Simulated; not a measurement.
# Se2LaGd, r2SCAN +U with spin-orbit coupling: a self-consistent calculation at fixed positions

Program: an electronic-structure code (development build), plane waves with its own PAW datasets. The cell is a known structure type with other elements put in, at an estimated volume. It was generated, and needn't be a real material.

## Input

Lengths are in Å, energies in eV and positions fractional. Keys for the starting density, mixing and convergence are left out.

```yaml
crystal:
  lattice:
    - [4.281655, 0.0, 0.0]
    - [-2.140828, 3.708024, 0.0]
    - [0.0, -2.472013, 7.636435]
  atoms:
    - { symbol: Se, position: [0.2351, 0.4702, 0.7053] }
    - { symbol: Se, position: [0.7649, 0.5298, 0.2947] }
    - { symbol: La, position: [0.5, 0.0, 0.5] }
    - { symbol: Gd, position: [0.0, 0.0, 0.0], spin: 7, spin_axis: [0.0, -0.30798, 0.95139] }
kpoints:
  mp_grid: { grid: [5, 5, 3], shift: [0.0, 0.5, 0.5] }
magnetization:
  noncollinear: true
  spin_orbit: true
scf:
  occupations: { method: fermi_dirac }
hamiltonian:
  pseudopotentials: { kind: paw_fr }
  xc: r2scan
  hubbard:
    projectors: all-electron-ortho-atomic
    sites: [{ species: Gd, l: f, u_eff: 7.02 }]
basis:
  ecutwfc: 500
```

## Result

- Free energy: -26534.8384 eV per cell, -6633.7096 eV per atom (its zero depends on the PAW datasets)
- Energy extrapolated to zero smearing: -26534.8033 eV per cell
- Valence electrons: 61
- k-points at the start of the run: 24
- Spin: spinor wavefunctions
- Total spin moment of the cell: about (0.0, -2.5, 7.6) μB

Electrons near each atom are the smooth valence density's integral over a sphere (radii in Å: Se 1.40, La 1.40, Gd 1.40). The spheres may overlap, only waves up to 11 Å⁻¹ are summed, and the values aren't ionic charges. The spin moments are the program's own, under a smooth weight round each atom that overlaps its neighbours', so an atom can show some of a neighbour's spin and they needn't add up to the total.

| Atom | Electrons | Spin moment (x, y, z), μB |
|---|---|---|
| Se 1 | 15.16 | 0.00, 0.00, -0.01 |
| Se 2 | 15.16 | 0.00, 0.00, -0.01 |
| La 3 | 8.23 | 0.00, 0.00, 0.01 |
| Gd 4 | 15.49 | 0.00, -2.16, 6.67 |

Eigenvalues of the Hubbard occupation matrices (spin and orbital together):

- Gd 4 4f: 0.00 0.00 0.00 0.00 0.00 0.00 0.00 1.00 1.00 1.00 1.00 1.00 1.00 1.00

Long-wave Fourier components of the smooth valence density, as its integral over the cell times exp(-iG·r), in electrons:

| h k l | d, Å | Re | Im |
|---|---|---|---|
| 0 0 1 | 7.636 | -1.31 | 0.00 |
| 0 0 2 | 3.818 | -3.14 | 0.00 |
| 0 1 -1 | 3.660 | 8.87 | 0.00 |
| 1 -1 0 | 3.660 | 8.87 | 0.00 |
| 1 0 0 | 3.660 | 8.87 | 0.00 |
| 0 1 0 | 3.528 | -6.94 | 0.00 |
| 1 -1 1 | 3.528 | -6.94 | 0.00 |
| 1 0 -1 | 3.528 | -6.94 | 0.00 |
| 0 1 -2 | 3.113 | 35.7 | 0.00 |
| 1 -1 -1 | 3.113 | 35.7 | 0.00 |
| 1 0 1 | 3.113 | 35.7 | 0.00 |
| 0 1 1 | 2.882 | 15.9 | 0.00 |
| 1 0 -2 | 2.882 | 15.9 | 0.00 |
| 1 -1 2 | 2.882 | 15.9 | 0.00 |

This state isn't known to be the ground state.
